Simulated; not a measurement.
# Ta10Ga6, BLYP: a self-consistent calculation at fixed positions

Program: an electronic-structure code (development build), plane waves with its own PAW datasets. The cell matches entry 1561486 of the Crystallography Open Database, at 1.042 times its volume per atom.

## Input

Lengths are in Å, energies in eV and positions fractional. Keys for the starting density, mixing and convergence are left out.

```yaml
crystal:
  lattice:
    - [-5.17998482, 5.17998482, 2.59108214]
    - [5.17998482, -5.17998482, 2.59108214]
    - [5.17998482, 5.17998482, -2.59108214]
  atoms:
    - { symbol: Ta, position: [0.25, 0.75, 0.5] }
    - { symbol: Ta, position: [0.75, 0.25, 0.5] }
    - { symbol: Ta, position: [0.22141, 0.07527, 0.29668] }
    - { symbol: Ta, position: [0.07527, 0.77859, 0.85386] }
    - { symbol: Ta, position: [0.77859, 0.92473, 0.70332] }
    - { symbol: Ta, position: [0.92473, 0.22141, 0.14614] }
    - { symbol: Ta, position: [0.27859, 0.57527, 0.85386] }
    - { symbol: Ta, position: [0.42473, 0.27859, 0.70332] }
    - { symbol: Ta, position: [0.72141, 0.42473, 0.14614] }
    - { symbol: Ta, position: [0.57527, 0.72141, 0.29668] }
    - { symbol: Ga, position: [0.16609, 0.33391, 0.5] }
    - { symbol: Ga, position: [0.33391, 0.83391, 0.16782] }
    - { symbol: Ga, position: [0.83391, 0.66609, 0.5] }
    - { symbol: Ga, position: [0.66609, 0.16609, 0.83218] }
    - { symbol: Ga, position: [0.25, 0.25, 0.0] }
    - { symbol: Ga, position: [0.75, 0.75, 0.0] }
kpoints:
  mp_grid: { grid: [4, 4, 3], shift: [0.0, 0.0, 0.0] }
magnetization:
  spin_polarized: false
scf:
  occupations: { method: fermi_dirac }
  lower_state_search: "off"
hamiltonian:
  pseudopotentials: { kind: paw }
  xc: blyp
basis:
  ecutwfc: 420
```

## Result

- Free energy: -122320.5149 eV per cell, -7645.0322 eV per atom (its zero depends on the PAW datasets)
- Energy extrapolated to zero smearing: -122320.3482 eV per cell
- Valence electrons: 208
- k-points at the start of the run: 17
- Spin: not polarised

Electrons near each atom are the smooth valence density's integral over a sphere (radii in Å: Ta 1.40, Ga 1.40). The spheres may overlap, only waves up to 11 Å⁻¹ are summed, and the values aren't ionic charges.

| Atom | Electrons |
|---|---|
| Ta 1 | 11.36 |
| Ta 2 | 11.36 |
| Ta 3 | 11.15 |
| Ta 4 | 11.15 |
| Ta 5 | 11.15 |
| Ta 6 | 11.15 |
| Ta 7 | 11.15 |
| Ta 8 | 11.15 |
| Ta 9 | 11.15 |
| Ta 10 | 11.15 |
| Ga 11 | 12.49 |
| Ga 12 | 12.49 |
| Ga 13 | 12.49 |
| Ga 14 | 12.49 |
| Ga 15 | 12.68 |
| Ga 16 | 12.68 |

Long-wave Fourier components of the smooth valence density, as its integral over the cell times exp(-iG·r), in electrons:

| h k l | d, Å | Re | Im |
|---|---|---|---|
| 0 0 1 | 7.326 | 3.57 | 0.00 |
| 1 -1 0 | 7.326 | 3.57 | 0.00 |
| 1 -1 1 | 5.180 | 6.40 | 0.00 |
| 1 -1 -1 | 5.180 | 6.40 | 0.00 |
| 0 0 2 | 3.663 | 10.6 | 0.00 |
| 2 -2 0 | 3.663 | 10.6 | 0.00 |
| 0 1 1 | 3.454 | 10.0 | 0.00 |
| 0 1 -2 | 3.454 | -10.0 | 0.00 |
| 1 0 1 | 3.454 | -10.0 | 0.00 |
| 1 0 -2 | 3.454 | 10.0 | 0.00 |
| 1 -2 0 | 3.454 | -10.0 | 0.00 |
| 1 -2 1 | 3.454 | 10.0 | 0.00 |
| 2 -1 0 | 3.454 | 10.0 | 0.00 |
| 2 -1 -1 | 3.454 | -10.0 | 0.00 |

This state isn't known to be the ground state.
